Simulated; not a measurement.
# Au7As2Cs4, PBE: a self-consistent calculation at fixed positions

Program: an electronic-structure code (development build), plane waves with its own PAW datasets. The cell is a known structure type with other elements put in, at an estimated volume. It was generated, and needn't be a real material.

## Input

Lengths are in Å, energies in eV and positions fractional. Keys for the starting density, mixing and convergence are left out.

```yaml
crystal:
  lattice:
    - [6.696133, 0.0, 0.0]
    - [-3.348066, 5.799023, 0.0]
    - [-3.348066, 1.933004, 9.5338]
  atoms:
    - { symbol: Au, position: [0.78747, 0.21253, 0.77031] }
    - { symbol: Au, position: [0.78747, 0.80463, 0.77031] }
    - { symbol: Au, position: [0.19537, 0.21253, 0.77031] }
    - { symbol: Au, position: [0.21253, 0.78747, 0.22969] }
    - { symbol: Au, position: [0.80463, 0.78747, 0.22969] }
    - { symbol: Au, position: [0.21253, 0.19537, 0.22969] }
    - { symbol: Au, position: [0.0, 0.0, 0.0] }
    - { symbol: As, position: [0.45008, 0.54992, 0.35024] }
    - { symbol: As, position: [0.54992, 0.45008, 0.64976] }
    - { symbol: Cs, position: [0.18684, 0.81316, 0.56052] }
    - { symbol: Cs, position: [0.81316, 0.18684, 0.43948] }
    - { symbol: Cs, position: [0.31482, 0.68518, 0.94446] }
    - { symbol: Cs, position: [0.68518, 0.31482, 0.05554] }
kpoints:
  mp_grid: { grid: [3, 3, 2], shift: [0.0, 0.0, 0.5] }
magnetization:
  spin_polarized: false
scf:
  occupations: { method: fermi_dirac }
  lower_state_search: "off"
hamiltonian:
  pseudopotentials: { kind: paw }
  xc: pbe
basis:
  ecutwfc: 420
```

## Result

- Free energy: -124444.7734 eV per cell, -9572.6749 eV per atom (its zero depends on the PAW datasets)
- Energy extrapolated to zero smearing: -124444.6958 eV per cell
- Valence electrons: 199
- k-points at the start of the run: 6
- Spin: not polarised

Electrons near each atom are the smooth valence density's integral over a sphere (radii in Å: Au 1.40, As 1.40, Cs 1.40). The spheres may overlap, only waves up to 11 Å⁻¹ are summed, and the values aren't ionic charges.

| Atom | Electrons |
|---|---|
| Au 1 | 17.90 |
| Au 2 | 17.91 |
| Au 3 | 17.91 |
| Au 4 | 17.90 |
| Au 5 | 17.91 |
| Au 6 | 17.91 |
| Au 7 | 17.97 |
| As 8 | 14.03 |
| As 9 | 14.03 |
| Cs 10 | 6.70 |
| Cs 11 | 6.70 |
| Cs 12 | 6.71 |
| Cs 13 | 6.71 |

Long-wave Fourier components of the smooth valence density, as its integral over the cell times exp(-iG·r), in electrons:

| h k l | d, Å | Re | Im |
|---|---|---|---|
| 0 0 1 | 9.534 | 15.2 | 0.00 |
| 0 1 0 | 5.683 | 17.6 | 0.00 |
| 1 0 0 | 5.683 | 17.6 | 0.00 |
| 1 -1 -1 | 5.683 | 17.6 | 0.00 |
| 1 0 -1 | 5.374 | 55.9 | 0.00 |
| 1 -1 0 | 5.374 | 56.0 | 0.00 |
| 0 1 1 | 5.374 | 55.9 | 0.00 |
| 0 0 2 | 4.767 | -65.9 | 0.00 |
| 0 1 -1 | 4.504 | -5.09 | 0.00 |
| 1 0 1 | 4.504 | -5.09 | 0.00 |
| 1 -1 -2 | 4.504 | -5.09 | 0.00 |
| 1 0 -2 | 4.072 | -0.57 | 0.00 |
| 1 -1 1 | 4.072 | -0.58 | 0.00 |
| 0 1 2 | 4.072 | -0.57 | 0.00 |

This state isn't known to be the ground state.
